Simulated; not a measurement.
# Cd6Y2, PBE: a self-consistent calculation at fixed positions

Program: an electronic-structure code (development build), plane waves with its own PAW datasets. The cell is strained, with displaced atoms. It was generated, and needn't be a real material.

## Input

Lengths are in Å, energies in eV and positions fractional. Keys for the starting density, mixing and convergence are left out.

```yaml
crystal:
  lattice:
    - [-3.712303, 0.023985, 3.645091]
    - [3.77232, 0.05393, 3.705108]
    - [0.029944, 7.251059, 0.077915]
  atoms:
    - { symbol: Cd, position: [0.975082, 0.47615, 0.249867] }
    - { symbol: Cd, position: [0.466257, 0.001323, 0.736854] }
    - { symbol: Cd, position: [0.008426, 0.509064, 0.764034] }
    - { symbol: Cd, position: [0.489861, 0.974414, 0.235731] }
    - { symbol: "Y", position: [0.964015, 0.988812, 0.027362] }
    - { symbol: "Y", position: [0.467054, 0.493028, 0.508179] }
    - { symbol: Cd, position: [0.016913, 0.997937, 0.48698] }
    - { symbol: Cd, position: [0.525031, 0.510494, 0.001331] }
kpoints:
  mp_grid: { grid: [4, 4, 3], shift: [0.5, 0.0, 0.5] }
magnetization:
  spin_polarized: false
scf:
  occupations: { method: fermi_dirac }
  lower_state_search: "off"
hamiltonian:
  pseudopotentials: { kind: paw }
  xc: pbe
basis:
  ecutwfc: 420
```

## Result

- Free energy: -57225.8607 eV per cell, -7153.2326 eV per atom (its zero depends on the PAW datasets)
- Energy extrapolated to zero smearing: -57225.8018 eV per cell
- Valence electrons: 142
- k-points at the start of the run: 24
- Spin: not polarised

Electrons near each atom are the smooth valence density's integral over a sphere (radii in Å: Cd 1.40, Y 1.40). The spheres may overlap, only waves up to 11 Å⁻¹ are summed, and the values aren't ionic charges.

| Atom | Electrons |
|---|---|
| Cd 1 | 18.78 |
| Cd 2 | 18.74 |
| Cd 3 | 18.74 |
| Cd 4 | 18.79 |
| Y 5 | 8.84 |
| Y 6 | 8.81 |
| Cd 7 | 18.67 |
| Cd 8 | 18.67 |

Long-wave Fourier components of the smooth valence density, as the integral over the cell of the density times exp(-iG·r), in electrons:

| h k l | d, Å | Re | Im |
|---|---|---|---|
| 0 0 1 | 7.250 | 1.71 | -2.86 |
| 0 1 0 | 5.286 | 0.03 | 2.61 |
| 1 0 0 | 5.202 | 0.28 | -1.92 |
| 0 1 1 | 4.314 | -19.9 | -0.70 |
| 1 0 1 | 4.246 | -10.8 | 5.11 |
| 0 1 -1 | 4.229 | -18.9 | 4.67 |
| 1 0 -1 | 4.207 | -22.8 | 9.73 |
| 1 -1 0 | 3.742 | -17.5 | -3.13 |
| 1 1 0 | 3.674 | -17.0 | -10.6 |
| 0 0 2 | 3.625 | -17.5 | -3.18 |
| 1 -1 -1 | 3.336 | -5.82 | 2.37 |
| 1 -1 1 | 3.314 | 3.07 | -0.95 |
| 1 1 1 | 3.306 | -7.84 | -4.07 |
| 1 1 -1 | 3.249 | 4.31 | 1.01 |

This state isn't known to be the ground state.
